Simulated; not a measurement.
# Mo4Sr2Sn8, a composed functional +U: a self-consistent calculation at fixed positions

Program: an electronic-structure code (development build), plane waves with its own PAW datasets. The cell is a known structure type with other elements put in, at an estimated volume. It was generated, and needn't be a real material.

## Input

Lengths are in Å, energies in eV and positions fractional. Keys for the starting density, mixing and convergence are left out.

```yaml
crystal:
  lattice:
    - [0.0, 6.59704, 0.0]
    - [9.35835, -3.29852, 0.0]
    - [0.449617, 0.0, -6.536379]
  atoms:
    - { symbol: Mo, position: [0.1994, 0.5962, 0.1999] }
    - { symbol: Mo, position: [0.6032, 0.4038, 0.3001] }
    - { symbol: Mo, position: [0.8006, 0.4038, 0.8001] }
    - { symbol: Mo, position: [0.3968, 0.5962, 0.6999] }
    - { symbol: Sr, position: [0.7786, 0.0, 0.75] }
    - { symbol: Sr, position: [0.2214, 0.0, 0.25] }
    - { symbol: Sn, position: [0.21534, 0.8451, 0.77201] }
    - { symbol: Sn, position: [0.37024, 0.1549, 0.72799] }
    - { symbol: Sn, position: [0.78466, 0.1549, 0.22799] }
    - { symbol: Sn, position: [0.62976, 0.8451, 0.27201] }
    - { symbol: Sn, position: [0.82875, 0.69582, 0.01422] }
    - { symbol: Sn, position: [0.13293, 0.30418, 0.48578] }
    - { symbol: Sn, position: [0.17125, 0.30418, 0.98578] }
    - { symbol: Sn, position: [0.86707, 0.69582, 0.51422] }
kpoints:
  mp_grid: { grid: [3, 2, 3], shift: [0.5, 0.0, 0.5] }
magnetization:
  spin_polarized: false
scf:
  occupations: { method: fermi_dirac }
  lower_state_search: "off"
hamiltonian:
  pseudopotentials: { kind: paw }
  xc: { exchange: pbe, correlation: lda }
  hubbard:
    projectors: all-electron-ortho-atomic
    sites: [{ species: Mo, l: d, u_eff: 3.96 }]
basis:
  ecutwfc: 420
```

## Result

- Free energy: -75810.1146 eV per cell, -5415.0082 eV per atom (its zero depends on the PAW datasets)
- Energy extrapolated to zero smearing: -75810.0092 eV per cell
- Valence electrons: 188
- k-points at the start of the run: 10
- Spin: not polarised

Electrons near each atom are the smooth valence density's integral over a sphere (radii in Å: Mo 1.40, Sr 1.40, Sn 1.40). The spheres may overlap, only waves up to 11 Å⁻¹ are summed, and the values aren't ionic charges.

| Atom | Electrons |
|---|---|
| Mo 1 | 12.20 |
| Mo 2 | 12.20 |
| Mo 3 | 12.20 |
| Mo 4 | 12.20 |
| Sr 5 | 8.04 |
| Sr 6 | 8.04 |
| Sn 7 | 12.33 |
| Sn 8 | 12.33 |
| Sn 9 | 12.33 |
| Sn 10 | 12.33 |
| Sn 11 | 12.29 |
| Sn 12 | 12.29 |
| Sn 13 | 12.29 |
| Sn 14 | 12.29 |

Eigenvalues of the Hubbard occupation matrices (for one spin):

- Mo 1 4d: 0.11 0.11 0.59 0.90 0.93
- Mo 2 4d: 0.10 0.11 0.62 0.89 0.92
- Mo 3 4d: 0.11 0.11 0.59 0.90 0.93
- Mo 4 4d: 0.10 0.11 0.62 0.89 0.92

Long-wave Fourier components of the smooth valence density, as its integral over the cell times exp(-iG·r), in electrons:

| h k l | d, Å | Re | Im |
|---|---|---|---|
| 0 1 0 | 9.336 | -13.1 | 0.00 |
| 1 0 0 | 6.220 | 7.48 | 0.00 |
| 1 -1 0 | 6.220 | 7.49 | 0.00 |
| 0 2 0 | 4.668 | -21.2 | 0.00 |
| 1 0 1 | 4.558 | 22.2 | 0.00 |
| 1 -1 -1 | 4.558 | -22.2 | 0.00 |
| 1 1 0 | 4.527 | -12.7 | 0.00 |
| 1 -2 0 | 4.527 | -12.7 | 0.00 |
| 1 0 -1 | 4.455 | -10.7 | 0.00 |
| 1 -1 1 | 4.455 | 10.7 | 0.00 |
| 1 1 1 | 3.812 | 8.51 | 0.00 |
| 1 -2 -1 | 3.812 | -8.52 | 0.00 |
| 1 1 -1 | 3.638 | -9.00 | 0.00 |
| 1 -2 1 | 3.638 | 9.01 | 0.00 |

A later search on this cell and these settings reached a lower state, so the state above isn't the ground state.
